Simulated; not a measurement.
# N8S8C7Eu4, a composed functional: a self-consistent calculation at fixed positions

Program: an electronic-structure code (development build), plane waves with its own PAW datasets. The cell is a crystal's, with a point defect. It was generated, and needn't be a real material.

## Input

Lengths are in Å, energies in eV and positions fractional. Keys for the starting density, mixing and convergence are left out.

```yaml
crystal:
  lattice:
    - [4.891442, 9.867367, 0.001234]
    - [4.91754, -3.302014, -0.046702]
    - [0.283391, -0.03002, -8.221256]
  atoms:
    - { symbol: "N", position: [0.358778, 0.520464, 0.446746] }
    - { symbol: "N", position: [0.85698, 0.021011, 0.449614] }
    - { symbol: "N", position: [0.418648, 0.701057, 0.05277] }
    - { symbol: "N", position: [0.920093, 0.199565, 0.05343] }
    - { symbol: "N", position: [0.142552, 0.978026, 0.554232] }
    - { symbol: "N", position: [0.638921, 0.479285, 0.555254] }
    - { symbol: "N", position: [0.08186, 0.801833, 0.944271] }
    - { symbol: "N", position: [0.581005, 0.298317, 0.945476] }
    - { symbol: S, position: [0.121866, 0.473533, 0.325119] }
    - { symbol: S, position: [0.619737, 0.968024, 0.324725] }
    - { symbol: S, position: [0.325084, 0.079784, 0.175007] }
    - { symbol: S, position: [0.822973, 0.587876, 0.172274] }
    - { symbol: S, position: [0.380057, 0.025997, 0.674086] }
    - { symbol: S, position: [0.879349, 0.532502, 0.677919] }
    - { symbol: S, position: [0.173859, 0.415876, 0.822406] }
    - { symbol: S, position: [0.675518, 0.912708, 0.827507] }
    - { symbol: C, position: [0.259029, 0.502708, 0.398001] }
    - { symbol: C, position: [0.377034, 0.857486, 0.099692] }
    - { symbol: C, position: [0.877503, 0.361107, 0.103598] }
    - { symbol: C, position: [0.239951, 0.999076, 0.602424] }
    - { symbol: C, position: [0.741802, 0.496338, 0.603034] }
    - { symbol: C, position: [0.121999, 0.638816, 0.896846] }
    - { symbol: C, position: [0.623141, 0.141883, 0.895302] }
    - { symbol: Eu, position: [0.047955, 0.952029, 0.248951] }
    - { symbol: Eu, position: [0.549383, 0.452972, 0.246648] }
    - { symbol: Eu, position: [0.45011, 0.550722, 0.747614] }
    - { symbol: Eu, position: [0.953274, 0.047695, 0.752179] }
kpoints:
  mp_grid: { grid: [2, 3, 3], shift: [0.5, 0.5, 0.5] }
magnetization:
  spin_polarized: false
scf:
  occupations: { method: fermi_dirac }
  lower_state_search: "off"
hamiltonian:
  pseudopotentials: { kind: paw }
  xc: { exchange: { pbe: 0.35, slater: 0.65 }, correlation: lyp }
basis:
  ecutwfc: 420
```

## Result

- Free energy: -45959.7433 eV per cell, -1702.2127 eV per atom (its zero depends on the PAW datasets)
- Energy extrapolated to zero smearing: -45957.8747 eV per cell
- Valence electrons: 184
- k-points at the start of the run: 9
- Spin: not polarised

Electrons near each atom are the smooth valence density's integral over a sphere (radii in Å: N 1.02, S 1.32, C 1.06, Eu 1.40). The spheres may overlap, only waves up to 11 Å⁻¹ are summed, and the values aren't ionic charges.

| Atom | Electrons |
|---|---|
| N 1 | 5.32 |
| N 2 | 4.25 |
| N 3 | 5.33 |
| N 4 | 5.23 |
| N 5 | 5.38 |
| N 6 | 5.24 |
| N 7 | 5.26 |
| N 8 | 5.30 |
| S 9 | 5.65 |
| S 10 | 4.96 |
| S 11 | 5.61 |
| S 12 | 5.56 |
| S 13 | 5.60 |
| S 14 | 5.62 |
| S 15 | 5.62 |
| S 16 | 5.57 |
| C 17 | 4.87 |
| C 18 | 4.84 |
| C 19 | 4.66 |
| C 20 | 4.94 |
| C 21 | 4.72 |
| C 22 | 4.75 |
| C 23 | 4.77 |
| Eu 24 | 14.60 |
| Eu 25 | 14.57 |
| Eu 26 | 14.60 |
| Eu 27 | 14.60 |

Long-wave Fourier components of the smooth valence density, as its integral over the cell times exp(-iG·r), in electrons:

| h k l | d, Å | Re | Im |
|---|---|---|---|
| 1 0 0 | 10.917 | -0.25 | -3.76 |
| 0 0 1 | 8.219 | 3.19 | 2.43 |
| 1 0 1 | 6.621 | -1.18 | 3.48 |
| 1 0 -1 | 6.513 | 2.08 | 2.57 |
| 0 1 0 | 5.868 | -2.81 | 1.01 |
| 1 -1 0 | 5.477 | 28.4 | -2.74 |
| 2 0 0 | 5.459 | 31.3 | -0.64 |
| 1 1 0 | 4.907 | 50.0 | -3.39 |
| 0 1 1 | 4.870 | 2.53 | 1.57 |
| 0 1 -1 | 4.687 | 2.47 | -1.69 |
| 1 -1 -1 | 4.620 | -0.88 | 1.91 |
| 2 0 1 | 4.583 | 0.41 | -1.51 |
| 2 0 -1 | 4.512 | 28.1 | 1.69 |
| 1 -1 1 | 4.498 | -30.9 | 1.93 |

This state isn't known to be the ground state.
